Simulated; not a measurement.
# Ce3Tl, PBE: a self-consistent calculation at fixed positions

Program: an electronic-structure code (development build), plane waves with its own PAW datasets. The cell is strained, with displaced atoms. It was generated, and needn't be a real material.

## Input

Lengths are in Å, energies in eV and positions fractional. Keys for the starting density, mixing and convergence are left out.

```yaml
crystal:
  lattice:
    - [4.832301, -0.105677, 0.017128]
    - [-0.105677, 4.941054, 0.055806]
    - [0.017128, 0.055806, 4.857274]
  atoms:
    - { symbol: Ce, position: [0.994819, 0.555331, 0.466631] }
    - { symbol: Ce, position: [0.485454, 0.969844, 0.512831] }
    - { symbol: Ce, position: [0.460747, 0.467985, 0.02299] }
    - { symbol: Tl, position: [0.008826, 0.034739, 0.029088] }
kpoints:
  mp_grid: { grid: [4, 4, 4], shift: [0.5, 0.5, 0.0] }
magnetization:
  spin_polarized: false
scf:
  occupations: { method: fermi_dirac }
  lower_state_search: "off"
hamiltonian:
  pseudopotentials: { kind: paw }
  xc: pbe
basis:
  ecutwfc: 420
```

## Result

- Free energy: -31171.1666 eV per cell, -7792.7916 eV per atom (its zero depends on the PAW datasets)
- Energy extrapolated to zero smearing: -31170.8817 eV per cell
- Valence electrons: 49
- k-points at the start of the run: 32
- Spin: not polarised

Electrons near each atom are the smooth valence density's integral over a sphere (radii in Å: Ce 1.40, Tl 1.40). The spheres may overlap, only waves up to 11 Å⁻¹ are summed, and the values aren't ionic charges.

| Atom | Electrons |
|---|---|
| Ce 1 | 9.50 |
| Ce 2 | 9.47 |
| Ce 3 | 9.47 |
| Tl 4 | 11.46 |

Long-wave Fourier components of the smooth valence density, as the integral over the cell of the density times exp(-iG·r), in electrons:

| h k l | d, Å | Re | Im |
|---|---|---|---|
| 0 1 0 | 4.937 | 2.19 | 0.54 |
| 0 0 1 | 4.856 | 1.90 | -4.07 |
| 1 0 0 | 4.829 | 2.22 | -3.05 |
| 1 -1 0 | 3.529 | 2.66 | 0.04 |
| 0 1 1 | 3.502 | 1.72 | -4.91 |
| 1 0 1 | 3.438 | 2.33 | -3.66 |
| 0 1 -1 | 3.423 | 2.06 | -6.66 |
| 1 0 -1 | 3.411 | 2.75 | 0.82 |
| 1 1 0 | 3.380 | 2.04 | 0.44 |
| 1 -1 -1 | 2.870 | 18.6 | 3.64 |
| 1 -1 1 | 2.841 | 18.0 | 1.02 |
| 1 1 1 | 2.802 | 17.4 | -1.23 |
| 1 1 -1 | 2.747 | 16.2 | 1.03 |
| 0 2 0 | 2.468 | 12.7 | -1.96 |

This state isn't known to be the ground state. Spin polarisation was switched off, and a magnetic state may lie much lower.
